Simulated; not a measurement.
# AgBiS2, r2SCAN: a self-consistent calculation at fixed positions

Program: an electronic-structure code (development build), plane waves with its own PAW datasets. The cell is a known structure type with other elements put in, at an estimated volume. It was generated, and needn't be a real material.

## Input

Lengths are in Å, energies in eV and positions fractional. Keys for the starting density, mixing and convergence are left out.

```yaml
crystal:
  lattice:
    - [1.97417, 3.419358, 0.0]
    - [-1.97417, 3.419358, 0.0]
    - [0.0, -2.279572, 7.013973]
  atoms:
    - { symbol: Ag, position: [0.5, 0.5, 0.5] }
    - { symbol: Bi, position: [0.0, 0.0, 0.0] }
    - { symbol: S, position: [0.2624, 0.2624, 0.7872] }
    - { symbol: S, position: [0.7376, 0.7376, 0.2128] }
kpoints:
  mp_grid: { grid: [5, 5, 3], shift: [0.0, 0.0, 0.5] }
magnetization:
  spin_polarized: false
scf:
  occupations: { method: fermi_dirac }
  lower_state_search: "off"
hamiltonian:
  pseudopotentials: { kind: paw }
  xc: r2scan
basis:
  ecutwfc: 500
```

## Result

- Free energy: -21827.2672 eV per cell, -5456.8168 eV per atom (its zero depends on the PAW datasets)
- Energy extrapolated to zero smearing: -21827.2666 eV per cell
- Valence electrons: 46
- k-points at the start of the run: 24
- Spin: not polarised

Electrons near each atom are the smooth valence density's integral over a sphere (radii in Å: Ag 1.40, Bi 1.40, S 1.32). The spheres may overlap, only waves up to 11 Å⁻¹ are summed, and the values aren't ionic charges.

| Atom | Electrons |
|---|---|
| Ag 1 | 17.76 |
| Bi 2 | 12.72 |
| S 3 | 5.32 |
| S 4 | 5.32 |

Long-wave Fourier components of the smooth valence density, as the integral over the cell of the density times exp(-iG·r), in electrons:

| h k l | d, Å | Re | Im |
|---|---|---|---|
| 0 0 1 | 7.014 | -2.10 | 0.00 |
| 0 0 2 | 3.507 | 17.1 | 0.00 |
| 0 1 0 | 3.375 | -5.39 | 0.00 |
| 1 0 0 | 3.375 | -5.39 | 0.00 |
| 1 1 -1 | 3.375 | -5.39 | 0.00 |
| 0 1 -1 | 3.252 | 15.9 | 0.00 |
| 1 0 -1 | 3.252 | 15.9 | 0.00 |
| 1 1 0 | 3.252 | 15.9 | 0.00 |
| 0 1 1 | 2.867 | 24.4 | 0.00 |
| 1 0 1 | 2.867 | 24.4 | 0.00 |
| 1 1 -2 | 2.867 | 24.4 | 0.00 |
| 0 1 -2 | 2.654 | -6.29 | 0.00 |
| 1 0 -2 | 2.654 | -6.29 | 0.00 |
| 1 1 1 | 2.654 | -6.29 | 0.00 |

This state isn't known to be the ground state.
